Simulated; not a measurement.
# O10Sr2CsTa3, PBE: a self-consistent calculation at fixed positions

Program: an electronic-structure code (development build), plane waves with its own PAW datasets. The cell is strained, with displaced atoms. It was generated, and needn't be a real material.

## Input

Lengths are in Å, energies in eV and positions fractional. Keys for the starting density, mixing and convergence are left out.

```yaml
crystal:
  lattice:
    - [3.997845, -0.002978, -0.004247]
    - [-0.002978, 3.969529, 0.000779]
    - [-0.016921, 0.003105, 15.800895]
  atoms:
    - { symbol: O, position: [0.987974, 0.519929, 0.248791] }
    - { symbol: O, position: [0.488448, 0.022522, 0.266226] }
    - { symbol: O, position: [0.98915, 0.522143, 0.755832] }
    - { symbol: O, position: [0.491333, 0.991606, 0.745863] }
    - { symbol: Sr, position: [0.491529, 0.492358, 0.151929] }
    - { symbol: Sr, position: [0.509226, 0.485016, 0.855839] }
    - { symbol: O, position: [0.951069, 0.979485, 0.389121] }
    - { symbol: O, position: [0.973817, 0.996342, 0.602933] }
    - { symbol: Cs, position: [0.526608, 0.477314, 0.503585] }
    - { symbol: Ta, position: [0.026662, 0.967036, 0.278088] }
    - { symbol: Ta, position: [0.982571, 0.99618, 0.716305] }
    - { symbol: O, position: [0.996571, 0.995095, 0.121965] }
    - { symbol: O, position: [0.017135, 0.985259, 0.871666] }
    - { symbol: O, position: [0.998988, 0.491227, 0.995695] }
    - { symbol: O, position: [0.476495, 0.01109, 0.998427] }
    - { symbol: Ta, position: [0.027087, 0.982037, 0.005975] }
kpoints:
  mp_grid: { grid: [5, 5, 2], shift: [0.0, 0.5, 0.0] }
magnetization:
  spin_polarized: false
scf:
  occupations: { method: fermi_dirac }
  lower_state_search: "off"
hamiltonian:
  pseudopotentials: { kind: paw }
  xc: pbe
basis:
  ecutwfc: 420
```

## Result

- Free energy: -48250.6739 eV per cell, -3015.6671 eV per atom (its zero depends on the PAW datasets)
- Energy extrapolated to zero smearing: -48250.6738 eV per cell
- Valence electrons: 128
- k-points at the start of the run: 26
- Spin: not polarised

Electrons near each atom are the smooth valence density's integral over a sphere (radii in Å: O 0.95, Sr 1.40, Cs 1.40, Ta 1.40). The spheres may overlap, only waves up to 11 Å⁻¹ are summed, and the values aren't ionic charges.

| Atom | Electrons |
|---|---|
| O 1 | 5.83 |
| O 2 | 5.80 |
| O 3 | 5.74 |
| O 4 | 5.74 |
| Sr 5 | 8.05 |
| Sr 6 | 8.04 |
| O 7 | 5.72 |
| O 8 | 5.73 |
| Cs 9 | 6.69 |
| Ta 10 | 12.25 |
| Ta 11 | 11.75 |
| O 12 | 5.79 |
| O 13 | 5.65 |
| O 14 | 5.78 |
| O 15 | 5.83 |
| Ta 16 | 12.24 |

Long-wave Fourier components of the smooth valence density, as the integral over the cell of the density times exp(-iG·r), in electrons:

| h k l | d, Å | Re | Im |
|---|---|---|---|
| 0 0 1 | 15.801 | 21.1 | -0.38 |
| 0 0 2 | 7.900 | -16.1 | 0.24 |
| 0 0 3 | 5.267 | 10.1 | 1.23 |
| 1 0 0 | 3.998 | 28.5 | 0.21 |
| 0 1 0 | 3.970 | 28.7 | 3.06 |
| 0 0 4 | 3.950 | 25.1 | -2.99 |
| 1 0 -1 | 3.878 | 4.56 | -4.78 |
| 1 0 1 | 3.874 | 0.72 | -5.09 |
| 0 1 1 | 3.850 | 1.40 | -0.18 |
| 0 1 -1 | 3.849 | -0.18 | 0.18 |
| 1 0 -2 | 3.570 | -5.15 | 0.95 |
| 1 0 2 | 3.564 | -4.93 | -1.86 |
| 0 1 2 | 3.547 | -5.68 | -3.26 |
| 0 1 -2 | 3.546 | -3.97 | -1.83 |

This state isn't known to be the ground state.
